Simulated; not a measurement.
# Sb4As2S4, r2SCAN: a self-consistent calculation at fixed positions

Program: an electronic-structure code (development build), plane waves with its own PAW datasets. The cell is strained, with displaced atoms. It was generated, and needn't be a real material.

## Input

Lengths are in Å, energies in eV and positions fractional. Keys for the starting density, mixing and convergence are left out.

```yaml
crystal:
  lattice:
    - [-0.066244, 3.892375, 0.126167]
    - [5.194419, -2.036125, -0.08331]
    - [-0.035897, 1.586971, -11.294788]
  atoms:
    - { symbol: Sb, position: [0.967581, 0.716671, 0.816206] }
    - { symbol: Sb, position: [0.079772, 0.277942, 0.190352] }
    - { symbol: Sb, position: [0.802559, 0.181917, 0.599681] }
    - { symbol: Sb, position: [0.279281, 0.821179, 0.390485] }
    - { symbol: As, position: [0.408429, 0.776199, 0.965585] }
    - { symbol: As, position: [0.630645, 0.232862, 0.002375] }
    - { symbol: S, position: [0.16777, 0.215613, 0.780295] }
    - { symbol: S, position: [0.836565, 0.846106, 0.270773] }
    - { symbol: S, position: [0.652721, 0.828525, 0.603084] }
    - { symbol: S, position: [0.407341, 0.2298, 0.401687] }
kpoints:
  mp_grid: { grid: [5, 4, 2], shift: [0.0, 0.0, 0.0] }
magnetization:
  spin_polarized: false
scf:
  occupations: { method: fermi_dirac, width: 0.0292 }
  lower_state_search: "off"
hamiltonian:
  pseudopotentials: { kind: paw }
  xc: r2scan
basis:
  ecutwfc: 500
```

## Result

- Free energy: -39343.5503 eV per cell, -3934.3550 eV per atom (its zero depends on the PAW datasets)
- Energy extrapolated to zero smearing: -39343.5503 eV per cell
- Valence electrons: 114
- k-points at the start of the run: 22
- Spin: not polarised

Electrons near each atom are the smooth valence density's integral over a sphere (radii in Å: Sb 1.40, As 1.40, S 1.32). The spheres may overlap, only waves up to 11 Å⁻¹ are summed, and the values aren't ionic charges.

| Atom | Electrons |
|---|---|
| Sb 1 | 13.07 |
| Sb 2 | 13.01 |
| Sb 3 | 13.78 |
| Sb 4 | 13.46 |
| As 5 | 14.18 |
| As 6 | 13.92 |
| S 7 | 5.30 |
| S 8 | 5.62 |
| S 9 | 6.15 |
| S 10 | 5.60 |

Long-wave Fourier components of the smooth valence density, as its integral over the cell times exp(-iG·r), in electrons:

| h k l | d, Å | Re | Im |
|---|---|---|---|
| 0 0 1 | 11.340 | 8.27 | 2.09 |
| 0 0 2 | 5.670 | 7.75 | 9.08 |
| 0 1 0 | 5.159 | 15.2 | -1.59 |
| 0 1 1 | 4.699 | -16.6 | -1.05 |
| 0 1 -1 | 4.692 | -0.10 | 0.56 |
| 0 1 2 | 3.820 | -24.9 | -1.11 |
| 0 1 -2 | 3.812 | 36.7 | -1.79 |
| 0 0 3 | 3.780 | 11.1 | 8.42 |
| 1 -1 0 | 3.666 | -20.9 | 6.64 |
| 1 -1 1 | 3.595 | 2.28 | -5.28 |
| 1 0 0 | 3.583 | 1.86 | -0.19 |
| 1 0 1 | 3.519 | -20.6 | 1.87 |
| 1 -1 -1 | 3.389 | -9.73 | 0.23 |
| 1 0 -1 | 3.323 | 6.37 | -2.59 |

This state isn't known to be the ground state.
